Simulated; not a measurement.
# F2O2Cl2Pb4, r2SCAN: a self-consistent calculation at fixed positions

Program: an electronic-structure code (development build), plane waves with its own PAW datasets. The cell matches entry 1529571 of the Crystallography Open Database, at 0.986 times its volume per atom.

## Input

Lengths are in Å, energies in eV and positions fractional. Keys for the starting density, mixing and convergence are left out.

```yaml
crystal:
  lattice:
    - [-5.72483019, 0.0, 0.0]
    - [0.0, -2.84987483, 6.24077253]
    - [0.0, 2.84987483, 6.24077253]
  atoms:
    - { symbol: F, position: [0.5, 0.25, 0.25] }
    - { symbol: F, position: [0.5, 0.75, 0.75] }
    - { symbol: O, position: [0.0, 0.25, 0.25] }
    - { symbol: O, position: [0.0, 0.75, 0.75] }
    - { symbol: Cl, position: [0.7773, 0.25, 0.75] }
    - { symbol: Cl, position: [0.2227, 0.75, 0.25] }
    - { symbol: Pb, position: [0.77954, 0.89651, 0.39651] }
    - { symbol: Pb, position: [0.22046, 0.39651, 0.89651] }
    - { symbol: Pb, position: [0.77954, 0.60349, 0.10349] }
    - { symbol: Pb, position: [0.22046, 0.10349, 0.60349] }
kpoints:
  mp_grid: { grid: [3, 4, 4], shift: [0.0, 0.0, 0.0] }
magnetization:
  spin_polarized: false
scf:
  occupations: { method: fermi_dirac, width: 0.0272 }
  lower_state_search: "off"
hamiltonian:
  pseudopotentials: { kind: paw }
  xc: r2scan
basis:
  ecutwfc: 500
```

## Result

- Free energy: -52613.8247 eV per cell, -5261.3825 eV per atom (its zero depends on the PAW datasets)
- Energy extrapolated to zero smearing: -52613.8247 eV per cell
- Valence electrons: 96
- k-points at the start of the run: 14
- Spin: not polarised

Electrons near each atom are the smooth valence density's integral over a sphere (radii in Å: F 0.96, O 0.95, Cl 1.28, Pb 1.40). The spheres may overlap, only waves up to 11 Å⁻¹ are summed, and the values aren't ionic charges.

| Atom | Electrons |
|---|---|
| F 1 | 6.72 |
| F 2 | 6.72 |
| O 3 | 5.69 |
| O 4 | 5.69 |
| Cl 5 | 6.20 |
| Cl 6 | 6.20 |
| Pb 7 | 11.86 |
| Pb 8 | 11.86 |
| Pb 9 | 11.86 |
| Pb 10 | 11.86 |

Long-wave Fourier components of the smooth valence density, as its integral over the cell times exp(-iG·r), in electrons:

| h k l | d, Å | Re | Im |
|---|---|---|---|
| 0 1 1 | 6.241 | -25.0 | 0.00 |
| 1 0 0 | 5.725 | 8.36 | 0.00 |
| 1 1 1 | 4.219 | 1.67 | 0.00 |
| 1 -1 -1 | 4.219 | 1.67 | 0.00 |
| 1 1 0 | 3.843 | -12.8 | 0.00 |
| 1 -1 0 | 3.843 | 12.8 | 0.00 |
| 1 0 1 | 3.843 | 12.8 | 0.00 |
| 1 0 -1 | 3.843 | -12.8 | 0.00 |
| 0 2 2 | 3.120 | 1.29 | 0.00 |
| 1 2 1 | 2.898 | 32.8 | 0.00 |
| 1 -2 -1 | 2.898 | -32.8 | 0.00 |
| 1 1 2 | 2.898 | -32.8 | 0.00 |
| 1 -1 -2 | 2.898 | 32.8 | 0.00 |
| 2 0 0 | 2.862 | -13.3 | 0.00 |

This state isn't known to be the ground state.
